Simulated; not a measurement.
# Tm2Pb6, PBE +U: a self-consistent calculation at fixed positions

Program: an electronic-structure code (development build), plane waves with its own PAW datasets. The cell matches entry 1538865 of the Crystallography Open Database, at 1.014 times its volume per atom.

## Input

Lengths are in Å, energies in eV and positions fractional. Keys for the starting density, mixing and convergence are left out.

```yaml
crystal:
  lattice:
    - [4.81859484, 0.0, 0.0]
    - [0.0, 4.81859484, 0.0]
    - [0.0, 0.0, 9.63718968]
  atoms:
    - { symbol: Tm, position: [0.0, 0.0, 0.0], spin: 2.0 }
    - { symbol: Tm, position: [0.0, 0.0, 0.5], spin: 2.0 }
    - { symbol: Pb, position: [0.0, 0.5, 0.25], spin: 0.0 }
    - { symbol: Pb, position: [0.0, 0.5, 0.75], spin: 0.0 }
    - { symbol: Pb, position: [0.5, 0.0, 0.25], spin: 0.0 }
    - { symbol: Pb, position: [0.5, 0.0, 0.75], spin: 0.0 }
    - { symbol: Pb, position: [0.5, 0.5, 0.0], spin: 0.0 }
    - { symbol: Pb, position: [0.5, 0.5, 0.5], spin: 0.0 }
kpoints:
  mp_grid: { grid: [4, 4, 2], shift: [0.0, 0.0, 0.5] }
magnetization:
  spin_polarized: true
scf:
  occupations: { method: fermi_dirac, width: 0.1134 }
hamiltonian:
  pseudopotentials: { kind: paw }
  xc: pbe
  hubbard:
    projectors: all-electron-ortho-atomic
    sites: [{ species: Tm, l: f, u: 3.76, j: 0.84 }]
basis:
  ecutwfc: 420
```

## Result

- Free energy: -97263.5627 eV per cell, -12157.9453 eV per atom (its zero depends on the PAW datasets)
- Energy extrapolated to zero smearing: -97263.4415 eV per cell
- Valence electrons: 130
- k-points at the start of the run: 16 (the crystal's symmetry wasn't imposed)
- Spin: collinear
- Total spin moment of the cell: about 2.5 μB

Electrons near each atom are the smooth valence density's integral over a sphere (radii in Å: Tm 1.40, Pb 1.40). The spheres may overlap, only waves up to 11 Å⁻¹ are summed, and the values aren't ionic charges. The spin moments are the program's own, from other spheres that don't overlap.

| Atom | Electrons | Spin moment, μB |
|---|---|---|
| Tm 1 | 20.84 | 1.25 |
| Tm 2 | 20.84 | 1.25 |
| Pb 3 | 12.04 | 0.00 |
| Pb 4 | 12.04 | 0.00 |
| Pb 5 | 12.04 | -0.01 |
| Pb 6 | 12.04 | -0.01 |
| Pb 7 | 12.04 | -0.01 |
| Pb 8 | 12.04 | -0.01 |

Long-wave Fourier components of the smooth valence density, as its integral over the cell times exp(-iG·r), in electrons:

| h k l | d, Å | Re | Im |
|---|---|---|---|
| 0 0 2 | 4.819 | 17.3 | 0.00 |
| 0 1 0 | 4.819 | 17.3 | 0.00 |
| 1 0 0 | 4.819 | 17.3 | 0.00 |
| 0 1 2 | 3.407 | 16.7 | 0.00 |
| 0 1 -2 | 3.407 | 16.7 | 0.00 |
| 1 0 2 | 3.407 | 16.7 | 0.00 |
| 1 0 -2 | 3.407 | 16.7 | 0.00 |
| 1 1 0 | 3.407 | 16.7 | 0.00 |
| 1 -1 0 | 3.407 | 16.7 | 0.00 |
| 1 1 2 | 2.782 | 71.3 | 0.00 |
| 1 1 -2 | 2.782 | 71.3 | 0.00 |
| 1 -1 2 | 2.782 | 71.3 | 0.00 |
| 1 -1 -2 | 2.782 | 71.3 | 0.00 |
| 0 0 4 | 2.409 | 61.6 | 0.00 |

This state isn't known to be the ground state. An open f shell has many self-consistent states, and a run often ends in a higher one.
